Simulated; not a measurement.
# LaBAl4, HSE06: a self-consistent calculation at fixed positions

Program: an electronic-structure code (development build), plane waves with its own PAW datasets. The cell is a known structure type with other elements put in, then strained and with its atoms displaced. It was generated, and needn't be a real material.

## Input

Lengths are in Å, energies in eV and positions fractional. Keys for the starting density, mixing and convergence are left out.

```yaml
crystal:
  lattice:
    - [4.276589, 0.021569, 0.002364]
    - [0.021569, 4.27584, -0.02433]
    - [0.003178, -0.032714, 5.734307]
  atoms:
    - { symbol: La, position: [0.9962, 0.007778, 0.490643] }
    - { symbol: B, position: [0.956785, 0.978256, 0.984056] }
    - { symbol: Al, position: [0.542514, 0.488374, 0.276452] }
    - { symbol: Al, position: [0.515016, 0.527541, 0.726566] }
    - { symbol: Al, position: [0.932335, 0.509105, 0.03774] }
    - { symbol: Al, position: [0.538536, 0.022976, 0.003128] }
kpoints:
  mp_grid: { grid: [3, 3, 2], shift: [0, 0, 0] }
magnetization:
  spin_polarized: false
scf:
  occupations: { method: gaussian, width: 0.0277 }
hamiltonian:
  pseudopotentials: { kind: paw }
  xc: hse06
basis:
  ecutwfc: 420
```

## Result

The hybrid ran on the mesh above. Its free energy and density were then corrected to a 4×4×3 mesh, by adding the change that a PBE run showed between the two meshes.

- Free energy: -8559.8942 eV per cell, -1426.6490 eV per atom (its zero depends on the PAW datasets)
- Valence electrons: 26
- k-points at the start of the run: 10
- Spin: not polarised

Electrons near each atom are the smooth valence density's integral over a sphere (radii in Å: La 1.40, B 1.15, Al 1.40). The spheres may overlap, only waves up to 11 Å⁻¹ are summed, and the values aren't ionic charges.

| Atom | Electrons |
|---|---|
| La 1 | 8.23 |
| B 2 | 2.95 |
| Al 3 | 2.44 |
| Al 4 | 2.17 |
| Al 5 | 2.63 |
| Al 6 | 2.67 |

Long-wave Fourier components of the smooth valence density, as its integral over the cell times exp(-iG·r), in electrons:

| h k l | d, Å | Re | Im |
|---|---|---|---|
| 0 0 1 | 5.734 | -2.31 | -0.77 |
| 1 0 0 | 4.276 | 5.69 | 2.25 |
| 0 1 0 | 4.276 | 5.80 | -0.01 |
| 0 1 -1 | 3.446 | -2.67 | 0.26 |
| 1 0 1 | 3.430 | -2.77 | 0.64 |
| 1 0 -1 | 3.426 | -3.21 | 1.26 |
| 0 1 1 | 3.409 | -3.08 | 0.51 |
| 1 1 0 | 3.039 | 5.46 | 0.26 |
| 1 -1 0 | 3.008 | 5.43 | 0.07 |
| 0 0 2 | 2.867 | 4.89 | 0.50 |
| 1 1 -1 | 2.693 | -2.55 | 0.67 |
| 1 1 1 | 2.677 | -2.67 | 0.61 |
| 1 -1 1 | 2.674 | -2.68 | -0.16 |
| 1 -1 -1 | 2.654 | -2.22 | -0.17 |

This state isn't known to be the ground state.
